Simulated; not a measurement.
# Ru2ErSi2, a composed functional: a self-consistent calculation at fixed positions

Program: an electronic-structure code (development build), plane waves with its own PAW datasets. The cell is a known structure type with other elements put in, at an estimated volume. It was generated, and needn't be a real material.

## Input

Lengths are in Å, energies in eV and positions fractional. Keys for the starting density, mixing and convergence are left out.

```yaml
crystal:
  lattice:
    - [0.0, 4.107793, 0.0]
    - [4.107793, 0.0, 0.0]
    - [2.053897, 2.053897, -4.7367]
  atoms:
    - { symbol: Ru, position: [0.75, 0.25, 0.5] }
    - { symbol: Ru, position: [0.25, 0.75, 0.5] }
    - { symbol: Er, position: [0.0, 0.0, 0.0] }
    - { symbol: Si, position: [0.371, 0.371, 0.258] }
    - { symbol: Si, position: [0.629, 0.629, 0.742] }
kpoints:
  mp_grid: { grid: [5, 5, 4], shift: [0.0, 0.0, 0.0] }
magnetization:
  spin_polarized: false
scf:
  occupations: { method: fermi_dirac }
  lower_state_search: "off"
hamiltonian:
  pseudopotentials: { kind: paw }
  xc: { exchange: { slater: 0.8, rpbe: 0.2 }, correlation: pbe }
basis:
  ecutwfc: 420
```

## Result

- Free energy: -24546.6711 eV per cell, -4909.3342 eV per atom (its zero depends on the PAW datasets)
- Energy extrapolated to zero smearing: -24546.3538 eV per cell
- Valence electrons: 62
- k-points at the start of the run: 33
- Spin: not polarised

Electrons near each atom are the smooth valence density's integral over a sphere (radii in Å: Ru 1.40, Er 1.40, Si 1.40). The spheres may overlap, only waves up to 11 Å⁻¹ are summed, and the values aren't ionic charges.

| Atom | Electrons |
|---|---|
| Ru 1 | 15.54 |
| Ru 2 | 15.54 |
| Er 3 | 20.00 |
| Si 4 | 4.08 |
| Si 5 | 4.08 |

Long-wave Fourier components of the smooth valence density, as its integral over the cell times exp(-iG·r), in electrons:

| h k l | d, Å | Re | Im |
|---|---|---|---|
| 0 0 1 | 4.737 | -8.04 | 0.00 |
| 0 1 0 | 3.769 | 14.1 | 0.00 |
| 0 1 1 | 3.769 | 14.1 | 0.00 |
| 1 0 0 | 3.769 | 14.1 | 0.00 |
| 1 0 1 | 3.769 | 14.1 | 0.00 |
| 1 1 1 | 2.905 | -2.57 | 0.00 |
| 1 -1 0 | 2.905 | -2.57 | 0.00 |
| 0 1 2 | 2.503 | 13.6 | 0.00 |
| 0 1 -1 | 2.503 | 13.6 | 0.00 |
| 1 0 2 | 2.503 | 13.6 | 0.00 |
| 1 0 -1 | 2.503 | 13.6 | 0.00 |
| 1 1 0 | 2.476 | 28.1 | 0.00 |
| 1 1 2 | 2.476 | 28.1 | 0.00 |
| 1 -1 1 | 2.476 | 28.1 | 0.00 |

This state isn't known to be the ground state.
